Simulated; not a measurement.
# I4Bi4, r2SCAN: a self-consistent calculation at fixed positions

Program: an electronic-structure code (development build), plane waves with its own PAW datasets. The cell matches entry 1528276 of the Crystallography Open Database, at 0.969 times its volume per atom.

## Input

Lengths are in Å, energies in eV and positions fractional. Keys for the starting density, mixing and convergence are left out.

```yaml
crystal:
  lattice:
    - [7.11755595, 2.19176789, 0.0]
    - [7.11755595, -2.19176789, 0.0]
    - [3.18608838, 0.0, -9.88202339]
  atoms:
    - { symbol: I, position: [0.8596, 0.8596, 0.6153] }
    - { symbol: I, position: [0.1404, 0.1404, 0.3847] }
    - { symbol: Bi, position: [0.1993, 0.1993, 0.7156] }
    - { symbol: Bi, position: [0.8007, 0.8007, 0.2844] }
    - { symbol: Bi, position: [0.825, 0.825, 0.9845] }
    - { symbol: Bi, position: [0.175, 0.175, 0.0155] }
    - { symbol: I, position: [0.5375, 0.5375, 0.7832] }
    - { symbol: I, position: [0.4625, 0.4625, 0.2168] }
kpoints:
  mp_grid: { grid: [4, 4, 2], shift: [0.5, 0.5, 0.0] }
magnetization:
  spin_polarized: false
scf:
  occupations: { method: fermi_dirac, width: 0.0279 }
  lower_state_search: "off"
hamiltonian:
  pseudopotentials: { kind: paw }
  xc: r2scan
basis:
  ecutwfc: 500
```

## Result

- Free energy: -79758.8605 eV per cell, -9969.8576 eV per atom (its zero depends on the PAW datasets)
- Energy extrapolated to zero smearing: -79758.8605 eV per cell
- Valence electrons: 128
- k-points at the start of the run: 12
- Spin: not polarised

Electrons near each atom are the smooth valence density's integral over a sphere (radii in Å: I 1.40, Bi 1.40). The spheres may overlap, only waves up to 11 Å⁻¹ are summed, and the values aren't ionic charges.

| Atom | Electrons |
|---|---|
| I 1 | 15.08 |
| I 2 | 15.08 |
| Bi 3 | 12.67 |
| Bi 4 | 12.67 |
| Bi 5 | 12.83 |
| Bi 6 | 12.83 |
| I 7 | 15.08 |
| I 8 | 15.08 |

Long-wave Fourier components of the smooth valence density, as its integral over the cell times exp(-iG·r), in electrons:

| h k l | d, Å | Re | Im |
|---|---|---|---|
| 0 0 1 | 9.882 | 4.43 | 0.00 |
| 1 1 0 | 6.774 | -14.7 | 0.00 |
| 1 1 1 | 6.613 | 5.80 | 0.00 |
| 0 0 2 | 4.941 | -19.7 | 0.00 |
| 1 1 -1 | 4.927 | -6.29 | 0.00 |
| 1 1 2 | 4.745 | 2.80 | 0.00 |
| 0 1 0 | 4.171 | 7.36 | 0.00 |
| 1 0 0 | 4.171 | 7.36 | 0.00 |
| 0 1 1 | 3.979 | -10.4 | 0.00 |
| 1 0 1 | 3.979 | -10.4 | 0.00 |
| 0 1 -1 | 3.719 | -7.11 | 0.00 |
| 1 0 -1 | 3.719 | -7.11 | 0.00 |
| 2 2 1 | 3.556 | 20.6 | 0.00 |
| 1 1 -2 | 3.512 | -35.6 | 0.00 |

This state isn't known to be the ground state.
